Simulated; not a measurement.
# Ta10C4Si2, a composed functional: a self-consistent calculation at fixed positions

Program: an electronic-structure code (development build), plane waves with its own PAW datasets. The cell is a known structure type with other elements put in, at an estimated volume. It was generated, and needn't be a real material.

## Input

Lengths are in Å, energies in eV and positions fractional. Keys for the starting density, mixing and convergence are left out.

```yaml
crystal:
  lattice:
    - [0.0, 6.085077, 0.0]
    - [6.085077, 0.0, 0.0]
    - [3.042538, 3.042538, -5.593512]
  atoms:
    - { symbol: Ta, position: [0.8041, 0.3041, 0.7224] }
    - { symbol: Ta, position: [0.3041, 0.4735, 0.7224] }
    - { symbol: Ta, position: [0.4735, 0.9735, 0.7224] }
    - { symbol: Ta, position: [0.9735, 0.8041, 0.7224] }
    - { symbol: Ta, position: [0.6959, 0.5265, 0.2776] }
    - { symbol: Ta, position: [0.1959, 0.6959, 0.2776] }
    - { symbol: Ta, position: [0.0265, 0.1959, 0.2776] }
    - { symbol: Ta, position: [0.5265, 0.0265, 0.2776] }
    - { symbol: Ta, position: [0.0, 0.0, 0.0] }
    - { symbol: Ta, position: [0.5, 0.5, 0.0] }
    - { symbol: C, position: [0.875, 0.375, 0.0] }
    - { symbol: C, position: [0.375, 0.125, 0.0] }
    - { symbol: C, position: [0.125, 0.625, 0.0] }
    - { symbol: C, position: [0.625, 0.875, 0.0] }
    - { symbol: Si, position: [0.25, 0.25, 0.5] }
    - { symbol: Si, position: [0.75, 0.75, 0.5] }
kpoints:
  mp_grid: { grid: [4, 4, 3], shift: [0.5, 0.5, 0.0] }
magnetization:
  spin_polarized: false
scf:
  occupations: { method: fermi_dirac }
  lower_state_search: "off"
hamiltonian:
  pseudopotentials: { kind: paw }
  xc: { exchange: b88, correlation: lda }
basis:
  ecutwfc: 420
```

## Result

- Free energy: -102866.1989 eV per cell, -6429.1374 eV per atom (its zero depends on the PAW datasets)
- Energy extrapolated to zero smearing: -102866.1295 eV per cell
- Valence electrons: 154
- k-points at the start of the run: 16
- Spin: not polarised

Electrons near each atom are the smooth valence density's integral over a sphere (radii in Å: Ta 1.40, C 1.06, Si 1.40). The spheres may overlap, only waves up to 11 Å⁻¹ are summed, and the values aren't ionic charges.

| Atom | Electrons |
|---|---|
| Ta 1 | 11.58 |
| Ta 2 | 11.58 |
| Ta 3 | 11.58 |
| Ta 4 | 11.58 |
| Ta 5 | 11.58 |
| Ta 6 | 11.58 |
| Ta 7 | 11.58 |
| Ta 8 | 11.58 |
| Ta 9 | 11.87 |
| Ta 10 | 11.87 |
| C 11 | 3.90 |
| C 12 | 3.90 |
| C 13 | 3.90 |
| C 14 | 3.90 |
| Si 15 | 4.27 |
| Si 16 | 4.27 |

Long-wave Fourier components of the smooth valence density, as its integral over the cell times exp(-iG·r), in electrons:

| h k l | d, Å | Re | Im |
|---|---|---|---|
| 0 0 1 | 5.593 | 14.4 | 0.00 |
| 1 1 1 | 4.303 | -2.19 | 0.00 |
| 1 -1 0 | 4.303 | -2.20 | 0.00 |
| 1 1 0 | 3.410 | 9.64 | 0.00 |
| 1 1 2 | 3.410 | 9.65 | 0.00 |
| 1 -1 1 | 3.410 | 9.65 | 0.00 |
| 1 -1 -1 | 3.410 | 9.65 | 0.00 |
| 0 2 1 | 3.042 | -10.1 | 0.00 |
| 2 0 1 | 3.042 | -10.1 | 0.00 |
| 0 0 2 | 2.797 | -22.7 | 0.00 |
| 0 2 0 | 2.673 | 13.6 | 0.00 |
| 0 2 2 | 2.673 | 13.6 | 0.00 |
| 2 0 0 | 2.673 | 13.6 | 0.00 |
| 2 0 2 | 2.673 | 13.6 | 0.00 |

This state isn't known to be the ground state.
